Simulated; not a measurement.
# Cl8Li6Ni, a composed functional: a self-consistent calculation at fixed positions

Program: an electronic-structure code (development build), plane waves with its own PAW datasets. The cell is a known structure type with other elements put in, at an estimated volume. It was generated, and needn't be a real material.

## Input

Lengths are in Å, energies in eV and positions fractional. Keys for the starting density, mixing and convergence are left out.

```yaml
crystal:
  lattice:
    - [0.0, 5.144295, 5.144295]
    - [5.144295, 0.0, 5.144295]
    - [5.144295, 5.144295, 0.0]
  atoms:
    - { symbol: Cl, position: [0.757, 0.243, 0.243] }
    - { symbol: Cl, position: [0.243, 0.757, 0.243] }
    - { symbol: Cl, position: [0.243, 0.757, 0.757] }
    - { symbol: Cl, position: [0.757, 0.243, 0.757] }
    - { symbol: Cl, position: [0.243, 0.243, 0.757] }
    - { symbol: Cl, position: [0.757, 0.757, 0.243] }
    - { symbol: Cl, position: [0.25, 0.25, 0.25] }
    - { symbol: Cl, position: [0.75, 0.75, 0.75] }
    - { symbol: Li, position: [0.5, 0.0, 0.0] }
    - { symbol: Li, position: [0.5, 0.0, 0.5] }
    - { symbol: Li, position: [0.0, 0.5, 0.5] }
    - { symbol: Li, position: [0.0, 0.5, 0.0] }
    - { symbol: Li, position: [0.5, 0.5, 0.0] }
    - { symbol: Li, position: [0.0, 0.0, 0.5] }
    - { symbol: Ni, position: [0.0, 0.0, 0.0] }
kpoints:
  mp_grid: { grid: [3, 3, 3], shift: [0.0, 0.0, 0.0] }
magnetization:
  spin_polarized: false
scf:
  occupations: { method: gaussian, width: 0.0234 }
  lower_state_search: "off"
hamiltonian:
  pseudopotentials: { kind: paw }
  xc: { exchange: r2scan, correlation: pbesol }
basis:
  ecutwfc: 500
```

## Result

- Free energy: -15802.3038 eV per cell, -1053.4869 eV per atom (its zero depends on the PAW datasets)
- Energy extrapolated to zero smearing: -15802.2977 eV per cell
- Valence electrons: 92
- k-points at the start of the run: 4
- Spin: not polarised

Electrons near each atom are the smooth valence density's integral over a sphere (radii in Å: Cl 1.28, Li 1.40, Ni 1.38). The spheres may overlap, only waves up to 11 Å⁻¹ are summed, and the values aren't ionic charges.

| Atom | Electrons |
|---|---|
| Cl 1 | 6.27 |
| Cl 2 | 6.27 |
| Cl 3 | 6.27 |
| Cl 4 | 6.27 |
| Cl 5 | 6.27 |
| Cl 6 | 6.27 |
| Cl 7 | 6.30 |
| Cl 8 | 6.30 |
| Li 9 | 2.60 |
| Li 10 | 2.60 |
| Li 11 | 2.60 |
| Li 12 | 2.60 |
| Li 13 | 2.60 |
| Li 14 | 2.60 |
| Ni 15 | 17.10 |

Long-wave Fourier components of the smooth valence density, as its integral over the cell times exp(-iG·r), in electrons:

| h k l | d, Å | Re | Im |
|---|---|---|---|
| 0 0 1 | 5.940 | 18.0 | 0.00 |
| 0 1 0 | 5.940 | 18.0 | 0.00 |
| 1 0 0 | 5.940 | 18.0 | 0.00 |
| 1 1 1 | 5.940 | 18.0 | 0.00 |
| 0 1 1 | 5.144 | 11.4 | 0.00 |
| 1 0 1 | 5.144 | 11.4 | 0.00 |
| 1 1 0 | 5.144 | 11.4 | 0.00 |
| 0 1 -1 | 3.638 | 10.7 | 0.00 |
| 1 0 -1 | 3.638 | 10.7 | 0.00 |
| 1 1 2 | 3.638 | 10.7 | 0.00 |
| 1 -1 0 | 3.638 | 10.7 | 0.00 |
| 1 2 1 | 3.638 | 10.7 | 0.00 |
| 2 1 1 | 3.638 | 10.7 | 0.00 |
| 0 1 2 | 3.102 | 13.3 | 0.00 |

This state isn't known to be the ground state.
